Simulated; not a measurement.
# Cs2La2Zn2F6, a composed functional: a self-consistent calculation at fixed positions

Program: an electronic-structure code (development build), plane waves with its own PAW datasets. The cell is a known structure type with other elements put in, then strained and with its atoms displaced. It was generated, and needn't be a real material.

## Input

Lengths are in Å, energies in eV and positions fractional. Keys for the starting density, mixing and convergence are left out.

```yaml
crystal:
  lattice:
    - [3.885506, 0.005635, 0.014569]
    - [1.932431, -7.17962, -0.00708]
    - [-0.038814, -0.02089, -10.580026]
  atoms:
    - { symbol: Cs, position: [0.783575, 0.531903, 0.72034] }
    - { symbol: Cs, position: [0.251187, 0.444878, 0.238496] }
    - { symbol: La, position: [0.994123, 0.978421, 0.008718] }
    - { symbol: La, position: [0.984053, 0.023625, 0.491676] }
    - { symbol: Zn, position: [0.418191, 0.145629, 0.744382] }
    - { symbol: Zn, position: [0.512079, 0.928328, 0.226716] }
    - { symbol: F, position: [0.352383, 0.290682, 0.945531] }
    - { symbol: F, position: [0.628407, 0.755446, 0.440464] }
    - { symbol: F, position: [0.634402, 0.776234, 0.030403] }
    - { symbol: F, position: [0.372776, 0.251626, 0.551337] }
    - { symbol: F, position: [0.016863, 0.913699, 0.745378] }
    - { symbol: F, position: [0.933035, 0.097563, 0.221214] }
kpoints:
  mp_grid: { grid: [5, 3, 2], shift: [0.0, 0.0, 0.5] }
magnetization:
  spin_polarized: false
scf:
  occupations: { method: fermi_dirac }
  lower_state_search: "off"
hamiltonian:
  pseudopotentials: { kind: paw }
  xc: { exchange: r2scan, correlation: pbesol }
basis:
  ecutwfc: 500
```

## Result

- Free energy: -35479.5201 eV per cell, -2956.6267 eV per atom (its zero depends on the PAW datasets)
- Energy extrapolated to zero smearing: -35479.4194 eV per cell
- Valence electrons: 106
- k-points at the start of the run: 15
- Spin: not polarised

Electrons near each atom are the smooth valence density's integral over a sphere (radii in Å: Cs 1.40, La 1.40, Zn 1.40, F 0.96). The spheres may overlap, only waves up to 11 Å⁻¹ are summed, and the values aren't ionic charges.

| Atom | Electrons |
|---|---|
| Cs 1 | 6.69 |
| Cs 2 | 6.68 |
| La 3 | 8.15 |
| La 4 | 8.07 |
| Zn 5 | 11.08 |
| Zn 6 | 11.16 |
| F 7 | 6.68 |
| F 8 | 6.69 |
| F 9 | 6.76 |
| F 10 | 6.74 |
| F 11 | 6.70 |
| F 12 | 6.74 |

Long-wave Fourier components of the smooth valence density, as its integral over the cell times exp(-iG·r), in electrons:

| h k l | d, Å | Re | Im |
|---|---|---|---|
| 0 0 1 | 10.580 | 1.73 | -0.28 |
| 0 1 0 | 7.182 | 31.7 | -5.37 |
| 0 1 1 | 5.953 | 12.7 | -2.24 |
| 0 1 -1 | 5.931 | -8.60 | 7.03 |
| 0 0 2 | 5.290 | -8.83 | -7.26 |
| 0 1 2 | 4.267 | -5.50 | 1.10 |
| 0 1 -2 | 4.251 | -1.66 | 8.97 |
| 1 0 0 | 3.753 | -10.8 | -1.83 |
| 1 1 0 | 3.748 | -16.5 | 4.18 |
| 0 2 0 | 3.591 | 2.16 | 4.23 |
| 1 0 -1 | 3.546 | -5.56 | -2.57 |
| 1 1 -1 | 3.540 | 7.96 | 3.22 |
| 1 0 1 | 3.528 | 5.99 | 1.13 |
| 0 0 3 | 3.527 | -2.11 | -1.58 |

This state isn't known to be the ground state.
